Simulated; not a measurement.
# BiBa2Sb2, PBE: a self-consistent calculation at fixed positions

Program: an electronic-structure code (development build), plane waves with its own PAW datasets. The cell matches entry 4311687 of the Crystallography Open Database, at 1.004 times its volume per atom.

## Input

Lengths are in Å, energies in eV and positions fractional. Keys for the starting density, mixing and convergence are left out.

```yaml
crystal:
  lattice:
    - [-2.404501, 3.849023, 4.956597]
    - [4.809001, 0.0, 0.0]
    - [2.404501, 3.849023, -4.956597]
  atoms:
    - { symbol: Bi, position: [0.0, 0.0, 0.0] }
    - { symbol: Ba, position: [0.72021, 0.22021, 0.27979] }
    - { symbol: Ba, position: [0.27979, 0.77979, 0.72021] }
    - { symbol: Sb, position: [0.7016, 0.5, 0.7016] }
    - { symbol: Sb, position: [0.2984, 0.5, 0.2984] }
kpoints:
  mp_grid: { grid: [3, 4, 3], shift: [0.0, 0.5, 0.0] }
magnetization:
  spin_polarized: false
scf:
  occupations: { method: fermi_dirac }
  lower_state_search: "off"
hamiltonian:
  pseudopotentials: { kind: paw }
  xc: pbe
basis:
  ecutwfc: 420
```

## Result

- Free energy: -37268.9592 eV per cell, -7453.7918 eV per atom (its zero depends on the PAW datasets)
- Energy extrapolated to zero smearing: -37268.9241 eV per cell
- Valence electrons: 65
- k-points at the start of the run: 12
- Spin: not polarised

Electrons near each atom are the smooth valence density's integral over a sphere (radii in Å: Bi 1.40, Ba 1.40, Sb 1.40). The spheres may overlap, only waves up to 11 Å⁻¹ are summed, and the values aren't ionic charges.

| Atom | Electrons |
|---|---|
| Bi 1 | 12.79 |
| Ba 2 | 7.37 |
| Ba 3 | 7.37 |
| Sb 4 | 13.11 |
| Sb 5 | 13.11 |

Long-wave Fourier components of the smooth valence density, as its integral over the cell times exp(-iG·r), in electrons:

| h k l | d, Å | Re | Im |
|---|---|---|---|
| 0 0 1 | 6.080 | 2.09 | 0.00 |
| 1 0 0 | 6.080 | 2.09 | 0.00 |
| 1 0 -1 | 4.957 | 23.8 | 0.00 |
| 1 -1 -1 | 4.327 | -9.95 | 0.00 |
| 0 1 0 | 4.327 | -9.95 | 0.00 |
| 0 1 1 | 4.079 | 6.43 | 0.00 |
| 1 -1 0 | 4.079 | 6.43 | 0.00 |
| 1 0 1 | 3.849 | 2.29 | 0.00 |
| 0 1 -1 | 3.149 | 20.7 | 0.00 |
| 1 1 0 | 3.149 | 20.7 | 0.00 |
| 1 -1 -2 | 3.149 | 20.7 | 0.00 |
| 2 -1 -1 | 3.149 | 20.7 | 0.00 |
| 0 0 2 | 3.040 | -13.3 | 0.00 |
| 2 0 0 | 3.040 | -13.3 | 0.00 |

This state isn't known to be the ground state.
